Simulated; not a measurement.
# F12K2Nb2, PBE: a self-consistent calculation at fixed positions

Program: an electronic-structure code (development build), plane waves with its own PAW datasets. The cell is a slab in vacuum. It was generated, and needn't be a real material.

## Input

Lengths are in Å, energies in eV and positions fractional. Keys for the starting density, mixing and convergence are left out.

```yaml
crystal:
  lattice:
    - [5.105689, 0.0, 0.0]
    - [-0.153834, -9.848878, 0.0]
    - [0.0, 0.0, 21.82459405]
  atoms:
    - { symbol: F, position: [0.255869, 0.103466, 0.42811017] }
    - { symbol: F, position: [0.107187, 0.905592, 0.56198076] }
    - { symbol: F, position: [0.661756, 0.107394, 0.61053113] }
    - { symbol: F, position: [0.88194, 0.890167, 0.46433205] }
    - { symbol: F, position: [0.731665, 0.613685, 0.42484874] }
    - { symbol: F, position: [0.837327, 0.405406, 0.56944218] }
    - { symbol: F, position: [0.285864, 0.625071, 0.60267597] }
    - { symbol: F, position: [0.146522, 0.366457, 0.4574794] }
    - { symbol: F, position: [0.258035, 0.238948, 0.5654541] }
    - { symbol: F, position: [0.78747, 0.727809, 0.55208861] }
    - { symbol: F, position: [0.714029, 0.229103, 0.45640354] }
    - { symbol: F, position: [0.258864, 0.726056, 0.46874771] }
    - { symbol: K, position: [0.530761, 0.014722, 0.50774638] }
    - { symbol: K, position: [0.524251, 0.491754, 0.51995639] }
    - { symbol: Nb, position: [0.055147, 0.270151, 0.39655538], spin: 1.0 }
    - { symbol: Nb, position: [0.962263, 0.75555, 0.38946887], spin: 1.0 }
kpoints:
  mp_grid: { grid: [4, 2, 1], shift: [0.5, 0.5, 0.0] }
magnetization:
  spin_polarized: true
scf:
  occupations: { method: fermi_dirac }
hamiltonian:
  pseudopotentials: { kind: paw }
  xc: pbe
efield:
  axis: 3
  dipole_correction: true
basis:
  ecutwfc: 420
```

## Result

- Free energy: -21862.7997 eV per cell, -1366.4250 eV per atom (its zero depends on the PAW datasets)
- Energy extrapolated to zero smearing: -21862.5077 eV per cell
- Valence electrons: 128
- k-points at the start of the run: 4
- Spin: collinear
- Total spin moment of the cell: about 0.0 μB

Electrons near each atom are the smooth valence density's integral over a sphere (radii in Å: F 0.96, K 1.40, Nb 1.40). The spheres may overlap, only waves up to 11 Å⁻¹ are summed, and the values aren't ionic charges. The spin moments are the program's own, from other spheres that don't overlap.

| Atom | Electrons | Spin moment, μB |
|---|---|---|
| F 1 | 6.64 | 0.03 |
| F 2 | 6.35 | -0.76 |
| F 3 | 6.34 | -0.79 |
| F 4 | 6.59 | -0.04 |
| F 5 | 6.66 | 0.01 |
| F 6 | 6.45 | -0.57 |
| F 7 | 6.33 | -0.80 |
| F 8 | 6.81 | 0.01 |
| F 9 | 6.38 | -0.68 |
| F 10 | 6.37 | -0.72 |
| F 11 | 6.60 | 0.01 |
| F 12 | 6.55 | -0.04 |
| K 13 | 7.89 | 0.00 |
| K 14 | 7.96 | -0.02 |
| Nb 15 | 11.78 | 0.52 |
| Nb 16 | 11.02 | 0.88 |

Long-wave Fourier components of the smooth valence density, as its integral over the cell times exp(-iG·r), in electrons:

| h k l | d, Å | Re | Im |
|---|---|---|---|
| 0 0 1 | 21.825 | -114 | -7.49 |
| 0 0 2 | 10.912 | 77.4 | 11.2 |
| 0 1 0 | 9.849 | -0.16 | -0.94 |
| 0 1 1 | 8.977 | 0.47 | 0.95 |
| 0 1 -1 | 8.977 | -0.51 | 0.72 |
| 0 1 2 | 7.311 | 0.55 | 0.01 |
| 0 1 -2 | 7.311 | 0.53 | -0.76 |
| 0 0 3 | 7.275 | -33.1 | -10.1 |
| 0 1 3 | 5.852 | -3.04 | -2.35 |
| 0 1 -3 | 5.852 | 0.31 | 0.90 |
| 0 0 4 | 5.456 | -4.48 | 6.59 |
| 1 0 0 | 5.105 | 15.5 | 1.01 |
| 1 0 1 | 4.971 | -12.1 | -14.2 |
| 1 0 -1 | 4.971 | -11.1 | 12.1 |

This state isn't known to be the ground state.
